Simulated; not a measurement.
# S2Pd, HSE06: a self-consistent calculation at fixed positions

Program: an electronic-structure code (development build), plane waves with its own PAW datasets. The cell is a known structure type with other elements put in, at an estimated volume. It was generated, and needn't be a real material.

## Input

Lengths are in Å, energies in eV and positions fractional. Keys for the starting density, mixing and convergence are left out.

```yaml
crystal:
  lattice:
    - [3.569643, 0.0, 0.0]
    - [-1.784821, 3.091402, 0.0]
    - [0.0, 0.0, 4.81784]
  atoms:
    - { symbol: S, position: [0.3333, 0.6667, 0.255] }
    - { symbol: S, position: [0.6667, 0.3333, 0.745] }
    - { symbol: Pd, position: [0.0, 0.0, 0.0], spin: 1.0 }
kpoints:
  mp_grid: { grid: [4, 4, 2], shift: [0, 0, 0] }
magnetization:
  spin_polarized: true
scf:
  occupations: { method: fermi_dirac, width: 0.105 }
hamiltonian:
  pseudopotentials: { kind: paw }
  xc: hse06
basis:
  ecutwfc: 420
```

## Result

The hybrid ran on the mesh above. Its free energy and density were then corrected to a 6×6×4 mesh, by adding the change that a PBE run showed between the two meshes.

- Free energy: -8780.7632 eV per cell, -2926.9211 eV per atom (its zero depends on the PAW datasets)
- Valence electrons: 30
- k-points at the start of the run: 14
- Spin: collinear, with every site's spin moment under 0.01 μB

Electrons near each atom are the smooth valence density's integral over a sphere (radii in Å: S 1.32, Pd 1.40). The spheres may overlap, only waves up to 11 Å⁻¹ are summed, and the values aren't ionic charges.

| Atom | Electrons |
|---|---|
| S 1 | 5.28 |
| S 2 | 5.28 |
| Pd 3 | 17.57 |

Long-wave Fourier components of the smooth valence density, as the integral over the cell of the density times exp(-iG·r), in electrons:

| h k l | d, Å | Re | Im |
|---|---|---|---|
| 0 0 1 | 4.818 | 14.6 | 0.00 |
| 0 1 0 | 3.091 | 9.15 | 0.00 |
| 1 0 0 | 3.091 | 9.15 | 0.00 |
| 1 -1 0 | 3.091 | 9.15 | 0.00 |
| 0 1 1 | 2.602 | 13.6 | 0.00 |
| 0 1 -1 | 2.602 | 6.93 | 0.00 |
| 1 0 1 | 2.602 | 6.93 | 0.00 |
| 1 0 -1 | 2.602 | 13.6 | 0.00 |
| 1 -1 1 | 2.602 | 13.6 | 0.00 |
| 1 -1 -1 | 2.602 | 6.92 | 0.00 |
| 0 0 2 | 2.409 | 6.30 | 0.00 |
| 0 1 2 | 1.900 | 7.27 | 0.00 |
| 0 1 -2 | 1.900 | 7.43 | 0.00 |
| 1 0 2 | 1.900 | 7.43 | 0.00 |

This state isn't known to be the ground state.
